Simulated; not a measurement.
# I2CaAl2, a composed functional: a self-consistent calculation at fixed positions

Program: an electronic-structure code (development build), plane waves with its own PAW datasets. The cell is a known structure type with other elements put in, at an estimated volume. It was generated, and needn't be a real material.

## Input

Lengths are in Å, energies in eV and positions fractional. Keys for the starting density, mixing and convergence are left out.

```yaml
crystal:
  lattice:
    - [0.0, 4.974438, 0.0]
    - [4.974438, 0.0, 0.0]
    - [2.487219, 2.487219, -6.404094]
  atoms:
    - { symbol: I, position: [0.38767, 0.38767, 0.22466] }
    - { symbol: I, position: [0.61233, 0.61233, 0.77534] }
    - { symbol: Ca, position: [0.0, 0.0, 0.0] }
    - { symbol: Al, position: [0.75, 0.25, 0.5] }
    - { symbol: Al, position: [0.25, 0.75, 0.5] }
kpoints:
  mp_grid: { grid: [4, 4, 3], shift: [0.0, 0.0, 0.0] }
magnetization:
  spin_polarized: false
scf:
  occupations: { method: fermi_dirac }
  lower_state_search: "off"
hamiltonian:
  pseudopotentials: { kind: paw }
  xc: { exchange: { pbe: 0.49, rpw86: 0.51 }, correlation: lyp }
basis:
  ecutwfc: 420
```

## Result

- Free energy: -17983.9788 eV per cell, -3596.7958 eV per atom (its zero depends on the PAW datasets)
- Energy extrapolated to zero smearing: -17983.9272 eV per cell
- Valence electrons: 50
- k-points at the start of the run: 17
- Spin: not polarised

Electrons near each atom are the smooth valence density's integral over a sphere (radii in Å: I 1.40, Ca 1.40, Al 1.40). The spheres may overlap, only waves up to 11 Å⁻¹ are summed, and the values aren't ionic charges.

| Atom | Electrons |
|---|---|
| I 1 | 15.17 |
| I 2 | 15.17 |
| Ca 3 | 8.29 |
| Al 4 | 1.80 |
| Al 5 | 1.80 |

Long-wave Fourier components of the smooth valence density, as its integral over the cell times exp(-iG·r), in electrons:

| h k l | d, Å | Re | Im |
|---|---|---|---|
| 0 0 1 | 6.404 | 8.79 | 0.00 |
| 0 1 0 | 4.637 | -13.0 | 0.00 |
| 0 1 1 | 4.637 | -13.0 | 0.00 |
| 1 0 0 | 4.637 | -13.0 | 0.00 |
| 1 0 1 | 4.637 | -13.0 | 0.00 |
| 1 1 1 | 3.518 | 27.5 | 0.00 |
| 1 -1 0 | 3.518 | 27.5 | 0.00 |
| 0 1 2 | 3.240 | 17.0 | 0.00 |
| 0 1 -1 | 3.240 | 17.0 | 0.00 |
| 1 0 2 | 3.240 | 17.0 | 0.00 |
| 1 0 -1 | 3.240 | 17.0 | 0.00 |
| 0 0 2 | 3.202 | -13.3 | 0.00 |
| 1 1 0 | 3.083 | 10.1 | 0.00 |
| 1 1 2 | 3.083 | 10.1 | 0.00 |

This state isn't known to be the ground state.
